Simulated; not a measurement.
# Eu2Cr2O8, PBE: a self-consistent calculation at fixed positions

Program: an electronic-structure code (development build), plane waves with its own PAW datasets. The cell matches entry 1008135 of the Crystallography Open Database, at 1.006 times its volume per atom.

## Input

Lengths are in Å, energies in eV and positions fractional. Keys for the starting density, mixing and convergence are left out.

```yaml
crystal:
  lattice:
    - [-3.61892, 3.61892, 3.171503]
    - [3.61892, -3.61892, 3.171503]
    - [3.61892, 3.61892, -3.171503]
  atoms:
    - { symbol: Eu, position: [0.0, 0.0, 0.0] }
    - { symbol: Eu, position: [0.75, 0.25, 0.5] }
    - { symbol: Cr, position: [0.5, 0.5, 0.0] }
    - { symbol: Cr, position: [0.25, 0.75, 0.5] }
    - { symbol: O, position: [0.514, 0.332, 0.182] }
    - { symbol: O, position: [0.082, 0.4, 0.318] }
    - { symbol: O, position: [0.15, 0.332, 0.818] }
    - { symbol: O, position: [0.082, 0.764, 0.682] }
    - { symbol: O, position: [0.236, 0.918, 0.318] }
    - { symbol: O, position: [0.668, 0.486, 0.818] }
    - { symbol: O, position: [0.6, 0.918, 0.682] }
    - { symbol: O, position: [0.668, 0.85, 0.182] }
kpoints:
  mp_grid: { grid: [4, 4, 4], shift: [0.0, 0.0, 0.0] }
magnetization:
  spin_polarized: false
scf:
  occupations: { method: fermi_dirac }
  lower_state_search: "off"
hamiltonian:
  pseudopotentials: { kind: paw }
  xc: pbe
basis:
  ecutwfc: 420
```

## Result

- Free energy: -28825.5953 eV per cell, -2402.1329 eV per atom (its zero depends on the PAW datasets)
- Energy extrapolated to zero smearing: -28824.7719 eV per cell
- Valence electrons: 110
- k-points at the start of the run: 13
- Spin: not polarised

Electrons near each atom are the smooth valence density's integral over a sphere (radii in Å: Eu 1.40, Cr 1.40, O 0.95). The spheres may overlap, only waves up to 11 Å⁻¹ are summed, and the values aren't ionic charges.

| Atom | Electrons |
|---|---|
| Eu 1 | 14.75 |
| Eu 2 | 14.75 |
| Cr 3 | 16.16 |
| Cr 4 | 16.16 |
| O 5 | 5.70 |
| O 6 | 5.70 |
| O 7 | 5.70 |
| O 8 | 5.70 |
| O 9 | 5.70 |
| O 10 | 5.70 |
| O 11 | 5.70 |
| O 12 | 5.70 |

Long-wave Fourier components of the smooth valence density, as its integral over the cell times exp(-iG·r), in electrons:

| h k l | d, Å | Re | Im |
|---|---|---|---|
| 1 0 0 | 4.770 | -0.51 | -0.51 |
| 0 1 0 | 4.770 | -0.51 | 0.51 |
| 0 1 -1 | 4.770 | -0.51 | -0.51 |
| 1 0 -1 | 4.770 | -0.51 | 0.51 |
| 1 -1 1 | 3.619 | 49.3 | 0.00 |
| 1 -1 -1 | 3.619 | 49.3 | 0.00 |
| 0 1 1 | 2.883 | -6.75 | -6.75 |
| 0 1 -2 | 2.883 | -6.75 | 6.75 |
| 1 0 1 | 2.883 | -6.75 | 6.75 |
| 1 0 -2 | 2.883 | -6.75 | -6.75 |
| 2 -1 0 | 2.883 | -6.75 | 6.75 |
| 1 -2 0 | 2.883 | -6.75 | 6.75 |
| 1 -2 1 | 2.883 | -6.75 | -6.75 |
| 2 -1 -1 | 2.883 | -6.75 | -6.75 |

This state isn't known to be the ground state.
